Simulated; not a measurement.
# Sn2Nb2Y, PBE0: a self-consistent calculation at fixed positions

Program: an electronic-structure code (development build), plane waves with its own PAW datasets. The cell is a known structure type with other elements put in, at an estimated volume. It was generated, and needn't be a real material.

## Input

Lengths are in Å, energies in eV and positions fractional. Keys for the starting density, mixing and convergence are left out.

```yaml
crystal:
  lattice:
    - [0.0, 4.239318, 0.0]
    - [4.239318, 0.0, 0.0]
    - [2.119659, 2.119659, -5.648643]
  atoms:
    - { symbol: Sn, position: [0.375, 0.375, 0.25] }
    - { symbol: Sn, position: [0.625, 0.625, 0.75] }
    - { symbol: Nb, position: [0.75, 0.25, 0.5] }
    - { symbol: Nb, position: [0.25, 0.75, 0.5] }
    - { symbol: "Y", position: [0.0, 0.0, 0.0] }
kpoints:
  mp_grid: { grid: [3, 3, 2], shift: [0, 0, 0] }
magnetization:
  spin_polarized: false
scf:
  occupations: { method: fermi_dirac }
hamiltonian:
  pseudopotentials: { kind: paw }
  xc: pbe0
basis:
  ecutwfc: 420
```

## Result

The hybrid ran on the mesh above. Its free energy and density were then corrected to a 5×5×3 mesh, by adding the change that a PBE run showed between the two meshes.

- Free energy: -25012.8728 eV per cell, -5002.5746 eV per atom (its zero depends on the PAW datasets)
- Valence electrons: 65
- k-points at the start of the run: 8
- Spin: not polarised

Electrons near each atom are the smooth valence density's integral over a sphere (radii in Å: Sn 1.40, Nb 1.40, Y 1.40). The spheres may overlap, only waves up to 11 Å⁻¹ are summed, and the values aren't ionic charges.

| Atom | Electrons |
|---|---|
| Sn 1 | 12.95 |
| Sn 2 | 12.95 |
| Nb 3 | 11.70 |
| Nb 4 | 11.70 |
| Y 5 | 8.76 |

Long-wave Fourier components of the smooth valence density, as its integral over the cell times exp(-iG·r), in electrons:

| h k l | d, Å | Re | Im |
|---|---|---|---|
| 0 0 1 | 5.649 | -12.8 | 0.00 |
| 0 1 0 | 3.969 | -7.35 | 0.00 |
| 0 1 1 | 3.969 | -7.35 | 0.00 |
| 1 0 0 | 3.969 | -7.35 | 0.00 |
| 1 0 1 | 3.969 | -7.35 | 0.00 |
| 1 1 1 | 2.998 | 7.99 | 0.00 |
| 1 -1 0 | 2.998 | 8.00 | 0.00 |
| 0 0 2 | 2.824 | 1.80 | 0.00 |
| 0 1 2 | 2.815 | 15.7 | 0.00 |
| 0 1 -1 | 2.815 | 15.7 | 0.00 |
| 1 0 2 | 2.815 | 15.7 | 0.00 |
| 1 0 -1 | 2.815 | 15.7 | 0.00 |
| 1 1 0 | 2.648 | 16.0 | 0.00 |
| 1 1 2 | 2.648 | 16.0 | 0.00 |

This state isn't known to be the ground state.
